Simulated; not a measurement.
# Ni2Na2F6, r2SCAN: a self-consistent calculation at fixed positions

Program: an electronic-structure code (development build), plane waves with its own PAW datasets. The cell is a slab in vacuum. It was generated, and needn't be a real material.

## Input

Lengths are in Å, energies in eV and positions fractional. Keys for the starting density, mixing and convergence are left out.

```yaml
crystal:
  lattice:
    - [3.036215, 0.0, 0.0]
    - [0.000142, -7.410488, 0.0]
    - [0.0, 0.0, 21.52014179]
  atoms:
    - { symbol: Ni, position: [0.106351, 0.000421, 0.43141607] }
    - { symbol: Ni, position: [0.09145, 0.498695, 0.43123546] }
    - { symbol: Na, position: [0.608903, 0.747731, 0.5476745] }
    - { symbol: Na, position: [0.110292, 0.244348, 0.54881783] }
    - { symbol: F, position: [0.101476, 0.747528, 0.46312061] }
    - { symbol: F, position: [0.102308, 0.250964, 0.39497881] }
    - { symbol: F, position: [0.106779, 0.937391, 0.60502119] }
    - { symbol: F, position: [0.597181, 0.443396, 0.4897263] }
    - { symbol: F, position: [0.609748, 0.058213, 0.48914115] }
    - { symbol: F, position: [0.110401, 0.557936, 0.60404621] }
kpoints:
  mp_grid: { grid: [6, 3, 1], shift: [0.0, 0.0, 0.0] }
magnetization:
  spin_polarized: false
scf:
  occupations: { method: fermi_dirac }
  lower_state_search: "off"
hamiltonian:
  pseudopotentials: { kind: paw }
  xc: r2scan
efield:
  axis: 3
  dipole_correction: true
  amplitude: 0.095
basis:
  ecutwfc: 500
```

## Result

- Free energy: -19524.6871 eV per cell, -1952.4687 eV per atom (its zero depends on the PAW datasets)
- Energy extrapolated to zero smearing: -19524.4651 eV per cell
- Valence electrons: 96
- k-points at the start of the run: 10
- Spin: not polarised

Electrons near each atom are the smooth valence density's integral over a sphere (radii in Å: Ni 1.38, Na 1.40, F 0.96). The spheres may overlap, only waves up to 11 Å⁻¹ are summed, and the values aren't ionic charges.

| Atom | Electrons |
|---|---|
| Ni 1 | 17.37 |
| Ni 2 | 17.41 |
| Na 3 | 8.31 |
| Na 4 | 8.20 |
| F 5 | 6.72 |
| F 6 | 6.68 |
| F 7 | 6.54 |
| F 8 | 6.71 |
| F 9 | 6.72 |
| F 10 | 6.54 |

Long-wave Fourier components of the smooth valence density, as the integral over the cell of the density times exp(-iG·r), in electrons:

| h k l | d, Å | Re | Im |
|---|---|---|---|
| 0 0 1 | 21.520 | -86.6 | -7.78 |
| 0 0 2 | 10.760 | 61.8 | 14.8 |
| 0 1 0 | 7.410 | -0.07 | 0.11 |
| 0 0 3 | 7.173 | -29.7 | -20.0 |
| 0 1 1 | 7.007 | -6.11 | -0.27 |
| 0 1 -1 | 7.007 | 6.25 | -0.44 |
| 0 1 2 | 6.103 | 9.12 | 0.80 |
| 0 1 -2 | 6.103 | -9.23 | 1.03 |
| 0 0 4 | 5.380 | -0.10 | 22.5 |
| 0 1 3 | 5.154 | -7.37 | -1.26 |
| 0 1 -3 | 5.154 | 7.42 | -1.41 |
| 0 1 4 | 4.354 | 1.65 | 1.18 |
| 0 1 -4 | 4.354 | -1.57 | 1.17 |
| 0 0 5 | 4.304 | 20.4 | -21.2 |

This state isn't known to be the ground state. Spin polarisation was switched off, and a magnetic state may lie much lower.
